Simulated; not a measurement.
# Bi2Cd2I2Se4, a composed functional: a self-consistent calculation at fixed positions

Program: an electronic-structure code (development build), plane waves with its own PAW datasets. The cell is disordered. It was generated, and needn't be a real material.

## Input

Lengths are in Å, energies in eV and positions fractional. Keys for the starting density, mixing and convergence are left out.

```yaml
crystal:
  lattice:
    - [6.726876, 0.470148, 0.312212]
    - [0.162703, 6.010558, 1.949668]
    - [-0.486128, -5.204275, 6.121175]
  atoms:
    - { symbol: Bi, position: [0.590534, 0.145891, 0.786502] }
    - { symbol: Bi, position: [0.002473, 0.233667, 0.614062] }
    - { symbol: Cd, position: [0.321644, 0.75997, 0.485831] }
    - { symbol: Cd, position: [0.652613, 0.966239, 0.317894] }
    - { symbol: I, position: [0.711536, 0.676564, 0.886642] }
    - { symbol: I, position: [0.657323, 0.416319, 0.219343] }
    - { symbol: Se, position: [0.256272, 0.651056, 0.827098] }
    - { symbol: Se, position: [0.014764, 0.08157, 0.030671] }
    - { symbol: Se, position: [0.884945, 0.721889, 0.559309] }
    - { symbol: Se, position: [0.064043, 0.590507, 0.127614] }
kpoints:
  mp_grid: { grid: [3, 3, 3], shift: [0.5, 0.0, 0.0] }
magnetization:
  spin_polarized: false
scf:
  occupations: { method: fermi_dirac }
  lower_state_search: "off"
hamiltonian:
  pseudopotentials: { kind: paw }
  xc: { exchange: { rpw86: 0.39, rpbe: 0.61 }, correlation: pbe }
total_charge: -2
basis:
  ecutwfc: 420
```

## Result

- Free energy: -78435.6698 eV per cell, -7843.5670 eV per atom (its zero depends on the PAW datasets)
- Energy extrapolated to zero smearing: -78435.5309 eV per cell
- Valence electrons: 170
- k-points at the start of the run: 14
- Spin: not polarised

Electrons near each atom are the smooth valence density's integral over a sphere (radii in Å: Bi 1.40, Cd 1.40, I 1.40, Se 1.40). The spheres may overlap, only waves up to 11 Å⁻¹ are summed, and the values aren't ionic charges.

| Atom | Electrons |
|---|---|
| Bi 1 | 12.71 |
| Bi 2 | 12.73 |
| Cd 3 | 18.63 |
| Cd 4 | 18.64 |
| I 5 | 15.12 |
| I 6 | 15.13 |
| Se 7 | 14.79 |
| Se 8 | 14.76 |
| Se 9 | 14.90 |
| Se 10 | 14.79 |

Long-wave Fourier components of the smooth valence density, as its integral over the cell times exp(-iG·r), in electrons:

| h k l | d, Å | Re | Im |
|---|---|---|---|
| 0 0 1 | 7.436 | -0.42 | 3.02 |
| 1 0 0 | 6.709 | 10.3 | 20.3 |
| 0 1 0 | 5.820 | -2.23 | 31.5 |
| 0 1 -1 | 5.758 | -8.15 | -11.3 |
| 1 0 -1 | 5.063 | -3.73 | -1.06 |
| 1 0 1 | 4.903 | 21.5 | 7.89 |
| 1 1 -1 | 4.628 | 2.00 | 1.88 |
| 1 1 0 | 4.597 | 8.22 | 7.67 |
| 1 -1 0 | 4.220 | -20.9 | 12.2 |
| 1 -1 1 | 4.149 | 11.9 | -1.52 |
| 0 1 1 | 3.921 | -15.4 | -14.5 |
| 0 1 -2 | 3.864 | 27.7 | 9.60 |
| 0 0 2 | 3.718 | 1.41 | 1.02 |
| 1 1 -2 | 3.488 | 13.4 | -22.4 |

This state isn't known to be the ground state.
